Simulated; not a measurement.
# Rb4Tl2Ag2, PBEsol: a self-consistent calculation at fixed positions

Program: an electronic-structure code (development build), plane waves with its own PAW datasets. The cell is a known structure type with other elements put in, then strained and with its atoms displaced. It was generated, and needn't be a real material.

## Input

Lengths are in Å, energies in eV and positions fractional. Keys for the starting density, mixing and convergence are left out.

```yaml
crystal:
  lattice:
    - [-4.272129, 4.286946, 3.930564]
    - [4.268221, -4.285899, 3.92517]
    - [4.262239, 4.27601, -3.929424]
  atoms:
    - { symbol: Rb, position: [0.704439, 0.213374, 0.859344] }
    - { symbol: Rb, position: [0.170527, 0.312115, 0.499713] }
    - { symbol: Rb, position: [0.33517, 0.817546, 0.154745] }
    - { symbol: Rb, position: [0.807948, 0.690771, 0.492043] }
    - { symbol: Tl, position: [0.233794, 0.236977, 0.983576] }
    - { symbol: Tl, position: [0.743762, 0.743778, 0.977521] }
    - { symbol: Ag, position: [0.271905, 0.772112, 0.50071] }
    - { symbol: Ag, position: [0.767326, 0.254077, 0.500864] }
kpoints:
  mp_grid: { grid: [3, 3, 3], shift: [0.0, 0.5, 0.5] }
magnetization:
  spin_polarized: false
scf:
  occupations: { method: fermi_dirac }
  lower_state_search: "off"
hamiltonian:
  pseudopotentials: { kind: paw }
  xc: pbesol
basis:
  ecutwfc: 420
```

## Result

- Free energy: -50500.4486 eV per cell, -6312.5561 eV per atom (its zero depends on the PAW datasets)
- Energy extrapolated to zero smearing: -50500.3788 eV per cell
- Valence electrons: 100
- k-points at the start of the run: 14
- Spin: not polarised

Electrons near each atom are the smooth valence density's integral over a sphere (radii in Å: Rb 1.40, Tl 1.40, Ag 1.40). The spheres may overlap, only waves up to 11 Å⁻¹ are summed, and the values aren't ionic charges.

| Atom | Electrons |
|---|---|
| Rb 1 | 7.52 |
| Rb 2 | 7.52 |
| Rb 3 | 7.53 |
| Rb 4 | 7.49 |
| Tl 5 | 11.22 |
| Tl 6 | 11.22 |
| Ag 7 | 18.04 |
| Ag 8 | 18.07 |

Long-wave Fourier components of the smooth valence density, as its integral over the cell times exp(-iG·r), in electrons:

| h k l | d, Å | Re | Im |
|---|---|---|---|
| 1 -1 0 | 6.050 | -16.7 | 2.75 |
| 0 0 1 | 6.036 | -18.2 | 2.10 |
| 1 0 0 | 5.790 | 0.48 | 1.19 |
| 0 1 -1 | 5.788 | -4.04 | 0.33 |
| 1 0 -1 | 5.782 | 2.31 | -0.92 |
| 0 1 0 | 5.776 | 1.64 | -0.51 |
| 1 -1 1 | 4.282 | 34.8 | 0.64 |
| 1 -1 -1 | 4.265 | 33.6 | -3.71 |
| 1 1 -1 | 3.928 | -25.0 | 4.21 |
| 2 -1 0 | 3.444 | 13.6 | 0.80 |
| 1 -2 1 | 3.442 | 18.2 | 1.29 |
| 0 1 -2 | 3.438 | -10.3 | -0.01 |
| 2 -1 -1 | 3.438 | -11.5 | -0.80 |
| 1 0 1 | 3.437 | -12.6 | 1.20 |

This state isn't known to be the ground state.
